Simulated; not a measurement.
# HS4Cr, r2SCAN +U: a self-consistent calculation at fixed positions

Program: an electronic-structure code (development build), plane waves with its own PAW datasets. The cell is a known structure type with other elements put in, at an estimated volume. It was generated, and needn't be a real material.

## Input

Lengths are in Å, energies in eV and positions fractional. Keys for the starting density, mixing and convergence are left out.

```yaml
crystal:
  lattice:
    - [0.0, 0.0, 3.940168]
    - [5.223226, -5.223226, 1.970084]
    - [5.223226, 5.223226, -1.970084]
  atoms:
    - { symbol: H, position: [0.0, 0.0, 0.0], spin: 0.0 }
    - { symbol: S, position: [0.424, 0.014, 0.282], spin: 0.0 }
    - { symbol: S, position: [0.562, 0.282, 0.986], spin: 0.0 }
    - { symbol: S, position: [0.156, 0.986, 0.718], spin: 0.0 }
    - { symbol: S, position: [0.858, 0.718, 0.014], spin: 0.0 }
    - { symbol: Cr, position: [0.75, 0.5, 0.5], spin: 3.0 }
kpoints:
  mp_grid: { grid: [5, 3, 3], shift: [0.5, 0.5, 0.5] }
magnetization:
  spin_polarized: true
scf:
  occupations: { method: cold, width: 0.0331 }
hamiltonian:
  pseudopotentials: { kind: paw }
  xc: r2scan
  hubbard:
    projectors: all-electron-ortho-atomic
    sites:
      - { species: Cr, l: d, u_eff: 6.22 }
      - { species: S, l: p, u_eff: 0.0 }
    v: [{ species: [Cr, S], l: [d, p], v: 1.37, r_cut: 4.953 }]
basis:
  ecutwfc: 500
```

## Result

- Free energy: -7009.7591 eV per cell, -1168.2932 eV per atom (its zero depends on the PAW datasets)
- Energy extrapolated to zero smearing: -7009.7589 eV per cell
- Valence electrons: 39
- k-points at the start of the run: 23
- Spin: collinear
- Total spin moment of the cell: about -1.0 μB

Electrons near each atom are the smooth valence density's integral over a sphere (radii in Å: H 0.66, S 1.32, Cr 1.40). The spheres may overlap, only waves up to 11 Å⁻¹ are summed, and the values aren't ionic charges. The spin moments are the program's own, from other spheres that don't overlap.

| Atom | Electrons | Spin moment, μB |
|---|---|---|
| H 1 | 0.39 | 0.19 |
| S 2 | 4.74 | -1.08 |
| S 3 | 4.74 | -1.08 |
| S 4 | 4.74 | -1.08 |
| S 5 | 4.74 | -1.08 |
| Cr 6 | 12.63 | 5.00 |

Long-wave Fourier components of the smooth valence density, as its integral over the cell times exp(-iG·r), in electrons:

| h k l | d, Å | Re | Im |
|---|---|---|---|
| 0 0 1 | 7.387 | -3.47 | 0.00 |
| 0 1 0 | 7.387 | -3.47 | 0.00 |
| 0 1 1 | 5.223 | 8.97 | 0.00 |
| 0 1 -1 | 5.223 | 8.97 | 0.00 |
| 0 0 2 | 3.693 | 11.5 | 0.00 |
| 0 2 0 | 3.693 | 11.5 | 0.00 |
| 1 0 0 | 3.687 | -1.52 | 10.1 |
| 1 0 -1 | 3.687 | -1.52 | -10.1 |
| 1 1 0 | 3.687 | -1.52 | -10.1 |
| 1 1 -1 | 3.687 | -1.52 | 10.1 |
| 0 1 2 | 3.304 | -14.7 | 0.00 |
| 0 1 -2 | 3.304 | -17.0 | 0.00 |
| 0 2 1 | 3.304 | -17.0 | 0.00 |
| 0 2 -1 | 3.304 | -14.7 | 0.00 |

This state isn't known to be the ground state.
